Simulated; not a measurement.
# La6Sb2O6, PBEsol: a self-consistent calculation at fixed positions

Program: an electronic-structure code (development build), plane waves with its own PAW datasets. The cell is a slab in vacuum. It was generated, and needn't be a real material.

## Input

Lengths are in Å, energies in eV and positions fractional. Keys for the starting density, mixing and convergence are left out.

```yaml
crystal:
  lattice:
    - [7.176486, 0.0, 0.0]
    - [-1.611398, 11.082493, 0.0]
    - [0.0, 0.0, 18.05149039]
  atoms:
    - { symbol: La, position: [0.702703, 0.581012, 0.52562668] }
    - { symbol: La, position: [0.131363, 0.453639, 0.48199895] }
    - { symbol: La, position: [0.765577, 0.24376, 0.56471134] }
    - { symbol: La, position: [0.095081, 0.787348, 0.43279046] }
    - { symbol: La, position: [0.544989, 0.929137, 0.46019916] }
    - { symbol: La, position: [0.286245, 0.117573, 0.53768123] }
    - { symbol: Sb, position: [0.274857, 0.731155, 0.57909851] }
    - { symbol: Sb, position: [0.529935, 0.302059, 0.42090149] }
    - { symbol: O, position: [0.910544, 0.461318, 0.55800204] }
    - { symbol: O, position: [0.938475, 0.598814, 0.43827236] }
    - { symbol: O, position: [0.554452, 0.07176, 0.57866929] }
    - { symbol: O, position: [0.258475, 0.985948, 0.42332735] }
    - { symbol: O, position: [0.031194, 0.227542, 0.49017759] }
    - { symbol: O, position: [0.794488, 0.837645, 0.52063911] }
kpoints:
  mp_grid: { grid: [3, 2, 1], shift: [0.5, 0.0, 0.0] }
magnetization:
  spin_polarized: false
scf:
  occupations: { method: fermi_dirac }
hamiltonian:
  pseudopotentials: { kind: paw }
  xc: pbesol
basis:
  ecutwfc: 420
```

## Result

- Free energy: -53159.9730 eV per cell, -3797.1409 eV per atom (its zero depends on the PAW datasets)
- Energy extrapolated to zero smearing: -53159.9522 eV per cell
- Valence electrons: 132
- k-points at the start of the run: 4
- Spin: not polarised

Electrons near each atom are the smooth valence density's integral over a sphere (radii in Å: La 1.40, Sb 1.40, O 0.95). The spheres may overlap, only waves up to 11 Å⁻¹ are summed, and the values aren't ionic charges.

| Atom | Electrons |
|---|---|
| La 1 | 8.21 |
| La 2 | 8.31 |
| La 3 | 8.29 |
| La 4 | 8.31 |
| La 5 | 8.22 |
| La 6 | 8.29 |
| Sb 7 | 13.07 |
| Sb 8 | 13.07 |
| O 9 | 5.70 |
| O 10 | 5.64 |
| O 11 | 5.63 |
| O 12 | 5.58 |
| O 13 | 5.54 |
| O 14 | 5.44 |

Long-wave Fourier components of the smooth valence density, as its integral over the cell times exp(-iG·r), in electrons:

| h k l | d, Å | Re | Im |
|---|---|---|---|
| 0 0 1 | 18.052 | -121 | 0.55 |
| 0 1 0 | 11.082 | -0.87 | -0.84 |
| 0 1 1 | 9.445 | -1.17 | 0.75 |
| 0 1 -1 | 9.445 | 3.52 | 1.03 |
| 0 0 2 | 9.026 | 90.7 | -1.10 |
| 1 0 0 | 7.102 | -2.49 | -5.37 |
| 0 1 2 | 6.998 | 1.46 | -0.63 |
| 0 1 -2 | 6.998 | -5.39 | -1.36 |
| 1 0 1 | 6.609 | -1.03 | 4.34 |
| 1 0 -1 | 6.609 | 2.87 | 3.80 |
| 1 -1 0 | 6.413 | -29.8 | -22.5 |
| 1 -1 1 | 6.043 | 15.2 | 11.2 |
| 1 -1 -1 | 6.043 | 36.1 | 27.0 |
| 0 0 3 | 6.017 | -52.2 | 1.64 |

This state isn't known to be the ground state.
